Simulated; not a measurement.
# PrSi2Os2, a composed functional: a self-consistent calculation at fixed positions

Program: an electronic-structure code (development build), plane waves with its own PAW datasets. The cell matches entry 1533059 of the Crystallography Open Database, at 1.008 times its volume per atom.

## Input

Lengths are in Å, energies in eV and positions fractional. Keys for the starting density, mixing and convergence are left out.

```yaml
crystal:
  lattice:
    - [-2.08951108, 2.08951108, 4.96382965]
    - [2.08951108, -2.08951108, 4.96382965]
    - [2.08951108, 2.08951108, -4.96382965]
  atoms:
    - { symbol: Pr, position: [0.0, 0.0, 0.0] }
    - { symbol: Si, position: [0.3697, 0.3697, 0.0] }
    - { symbol: Si, position: [0.6303, 0.6303, 0.0] }
    - { symbol: Os, position: [0.75, 0.25, 0.5] }
    - { symbol: Os, position: [0.25, 0.75, 0.5] }
kpoints:
  mp_grid: { grid: [5, 5, 6], shift: [0.0, 0.0, 0.0] }
magnetization:
  spin_polarized: false
scf:
  occupations: { method: fermi_dirac, width: 0.0172 }
  lower_state_search: "off"
hamiltonian:
  pseudopotentials: { kind: paw }
  xc: { exchange: { b88: 0.23, pbe: 0.77 }, correlation: pbe }
basis:
  ecutwfc: 420
```

## Result

- Free energy: -31003.1858 eV per cell, -6200.6372 eV per atom (its zero depends on the PAW datasets)
- Energy extrapolated to zero smearing: -31003.1766 eV per cell
- Valence electrons: 53
- k-points at the start of the run: 48
- Spin: not polarised

Electrons near each atom are the smooth valence density's integral over a sphere (radii in Å: Pr 1.40, Si 1.40, Os 1.40). The spheres may overlap, only waves up to 11 Å⁻¹ are summed, and the values aren't ionic charges.

| Atom | Electrons |
|---|---|
| Pr 1 | 10.41 |
| Si 2 | 4.03 |
| Si 3 | 4.03 |
| Os 4 | 15.10 |
| Os 5 | 15.10 |

Long-wave Fourier components of the smooth valence density, as its integral over the cell times exp(-iG·r), in electrons:

| h k l | d, Å | Re | Im |
|---|---|---|---|
| 1 1 -1 | 4.964 | -16.9 | 0.00 |
| 0 1 0 | 3.852 | 4.99 | 0.00 |
| 0 1 -1 | 3.852 | 4.99 | 0.00 |
| 1 0 0 | 3.852 | 4.99 | 0.00 |
| 1 0 -1 | 3.852 | 4.99 | 0.00 |
| 0 0 1 | 2.955 | -10.4 | 0.00 |
| 1 -1 0 | 2.955 | -10.4 | 0.00 |
| 1 2 -2 | 2.594 | 5.41 | 0.00 |
| 1 2 -1 | 2.594 | 5.41 | 0.00 |
| 2 1 -2 | 2.594 | 5.41 | 0.00 |
| 2 1 -1 | 2.594 | 5.41 | 0.00 |
| 0 2 -1 | 2.539 | 19.0 | 0.00 |
| 1 1 0 | 2.539 | 19.0 | 0.00 |
| 1 1 -2 | 2.539 | 19.0 | 0.00 |

This state isn't known to be the ground state.
